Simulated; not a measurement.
# Ag5Ba2LaS6, LDA: a self-consistent calculation at fixed positions

Program: an electronic-structure code (development build), plane waves with its own PAW datasets. The cell matches entry 8103408 of the Crystallography Open Database, at 0.984 times its volume per atom.

## Input

Lengths are in Å, energies in eV and positions fractional. Keys for the starting density, mixing and convergence are left out.

```yaml
crystal:
  lattice:
    - [6.91645211, 2.10293162, 0.0]
    - [6.91645211, -2.10293162, 0.0]
    - [0.93508603, 0.0, -11.11238001]
  atoms:
    - { symbol: Ag, position: [0.01946, 0.01946, 0.7454] }
    - { symbol: Ag, position: [0.98054, 0.98054, 0.2546] }
    - { symbol: Ag, position: [0.0, 0.0, 0.0] }
    - { symbol: Ba, position: [0.25106, 0.25106, 0.29239] }
    - { symbol: Ba, position: [0.74894, 0.74894, 0.70761] }
    - { symbol: La, position: [0.5, 0.5, 0.5] }
    - { symbol: S, position: [0.157, 0.157, 0.8984] }
    - { symbol: S, position: [0.843, 0.843, 0.1016] }
    - { symbol: S, position: [0.1336, 0.1336, 0.5515] }
    - { symbol: S, position: [0.8664, 0.8664, 0.4485] }
    - { symbol: Ag, position: [0.3505, 0.3505, 0.96514] }
    - { symbol: Ag, position: [0.6495, 0.6495, 0.03486] }
    - { symbol: S, position: [0.4136, 0.4136, 0.7437] }
    - { symbol: S, position: [0.5864, 0.5864, 0.2563] }
kpoints:
  mp_grid: { grid: [5, 5, 2], shift: [0.5, 0.5, 0.0] }
magnetization:
  spin_polarized: false
scf:
  occupations: { method: cold, width: 0.0802 }
  lower_state_search: "off"
hamiltonian:
  pseudopotentials: { kind: paw }
  xc: lda
basis:
  ecutwfc: 420
```

## Result

- Free energy: -60158.5505 eV per cell, -4297.0393 eV per atom (its zero depends on the PAW datasets)
- Energy extrapolated to zero smearing: -60158.5505 eV per cell
- Valence electrons: 162
- k-points at the start of the run: 18
- Spin: not polarised

Electrons near each atom are the smooth valence density's integral over a sphere (radii in Å: Ag 1.40, Ba 1.40, La 1.40, S 1.32). The spheres may overlap, only waves up to 11 Å⁻¹ are summed, and the values aren't ionic charges.

| Atom | Electrons |
|---|---|
| Ag 1 | 18.11 |
| Ag 2 | 18.11 |
| Ag 3 | 18.20 |
| Ba 4 | 7.36 |
| Ba 5 | 7.36 |
| La 6 | 8.22 |
| S 7 | 5.37 |
| S 8 | 5.37 |
| S 9 | 5.35 |
| S 10 | 5.35 |
| Ag 11 | 18.04 |
| Ag 12 | 18.04 |
| S 13 | 5.35 |
| S 14 | 5.35 |

Long-wave Fourier components of the smooth valence density, as its integral over the cell times exp(-iG·r), in electrons:

| h k l | d, Å | Re | Im |
|---|---|---|---|
| 0 0 1 | 11.112 | 36.2 | 0.00 |
| 1 1 0 | 6.892 | 33.4 | 0.00 |
| 1 1 1 | 6.090 | 0.52 | 0.00 |
| 1 1 -1 | 5.649 | -1.63 | 0.00 |
| 0 0 2 | 5.556 | 10.3 | 0.00 |
| 1 1 2 | 4.514 | -22.3 | 0.00 |
| 1 1 -2 | 4.159 | -2.34 | 0.00 |
| 0 1 0 | 4.023 | 23.7 | 0.00 |
| 1 0 0 | 4.023 | 23.7 | 0.00 |
| 0 1 1 | 3.812 | 9.65 | 0.00 |
| 1 0 1 | 3.812 | 9.65 | 0.00 |
| 0 1 -1 | 3.753 | -7.13 | 0.00 |
| 1 0 -1 | 3.753 | -7.13 | 0.00 |
| 0 0 3 | 3.704 | 35.3 | 0.00 |

This state isn't known to be the ground state.
